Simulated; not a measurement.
# C4Ag4S4N4, r2SCAN: a self-consistent calculation at fixed positions

Program: an electronic-structure code (development build), plane waves with its own PAW datasets. The cell is disordered. It was generated, and needn't be a real material.

## Input

Lengths are in Å, energies in eV and positions fractional. Keys for the starting density, mixing and convergence are left out.

```yaml
crystal:
  lattice:
    - [6.42499, -0.065551, 0.511999]
    - [-1.274648, 7.660722, 1.213371]
    - [1.571985, 1.124387, 6.835117]
  atoms:
    - { symbol: C, position: [0.772648, 0.224661, 0.864703] }
    - { symbol: C, position: [0.934722, 0.552224, 0.905424] }
    - { symbol: C, position: [0.297748, 0.68912, 0.126461] }
    - { symbol: C, position: [0.111894, 0.09182, 0.023012] }
    - { symbol: Ag, position: [0.179448, 0.466977, 0.551681] }
    - { symbol: Ag, position: [0.649667, 0.893205, 0.206685] }
    - { symbol: Ag, position: [0.550461, 0.585048, 0.791875] }
    - { symbol: Ag, position: [0.544384, 0.292793, 0.237686] }
    - { symbol: S, position: [0.857707, 0.574714, 0.325215] }
    - { symbol: S, position: [0.019847, 0.823065, 0.494803] }
    - { symbol: S, position: [0.470422, 0.227306, 0.700573] }
    - { symbol: S, position: [0.104392, 0.349514, 0.177871] }
    - { symbol: "N", position: [0.404515, 0.903615, 0.711086] }
    - { symbol: "N", position: [0.061332, 0.817023, 0.962229] }
    - { symbol: "N", position: [0.832264, 0.14924, 0.540302] }
    - { symbol: "N", position: [0.055841, 0.073732, 0.723769] }
kpoints:
  mp_grid: { grid: [3, 3, 3], shift: [0.5, 0.5, 0.5] }
magnetization:
  spin_polarized: false
scf:
  occupations: { method: methfessel_paxton, width: 0.1134 }
  lower_state_search: "off"
hamiltonian:
  pseudopotentials: { kind: paw }
  xc: r2scan
basis:
  ecutwfc: 500
```

## Result

- Free energy: -36536.0280 eV per cell, -2283.5017 eV per atom (its zero depends on the PAW datasets)
- Energy extrapolated to zero smearing: -36536.0294 eV per cell
- Valence electrons: 136
- k-points at the start of the run: 14
- Spin: not polarised

Electrons near each atom are the smooth valence density's integral over a sphere (radii in Å: C 1.06, Ag 1.40, S 1.32, N 1.02). The spheres may overlap, only waves up to 11 Å⁻¹ are summed, and the values aren't ionic charges.

| Atom | Electrons |
|---|---|
| C 1 | 2.92 |
| C 2 | 2.90 |
| C 3 | 2.90 |
| C 4 | 2.90 |
| Ag 5 | 17.72 |
| Ag 6 | 17.69 |
| Ag 7 | 17.72 |
| Ag 8 | 17.72 |
| S 9 | 4.89 |
| S 10 | 4.80 |
| S 11 | 4.83 |
| S 12 | 4.87 |
| N 13 | 4.11 |
| N 14 | 4.14 |
| N 15 | 4.12 |
| N 16 | 4.13 |

Long-wave Fourier components of the smooth valence density, as the integral over the cell of the density times exp(-iG·r), in electrons:

| h k l | d, Å | Re | Im |
|---|---|---|---|
| 0 1 0 | 7.317 | -16.2 | -2.87 |
| 0 0 1 | 6.399 | -3.24 | -3.10 |
| 1 0 0 | 5.948 | -16.0 | 5.09 |
| 0 1 1 | 5.885 | 3.73 | -5.13 |
| 1 0 1 | 5.422 | 5.21 | 18.3 |
| 1 -1 0 | 5.341 | 7.08 | 11.3 |
| 1 1 1 | 4.456 | 31.7 | 4.03 |
| 1 -1 1 | 4.263 | 2.64 | 1.39 |
| 0 1 -1 | 4.177 | 16.5 | 19.8 |
| 1 1 0 | 4.123 | -0.36 | 15.5 |
| 1 -1 -1 | 3.955 | 9.70 | -20.2 |
| 0 2 1 | 3.761 | 21.0 | 15.4 |
| 1 0 -1 | 3.744 | -23.9 | 4.09 |
| 0 2 0 | 3.659 | 5.36 | 10.0 |

This state isn't known to be the ground state.
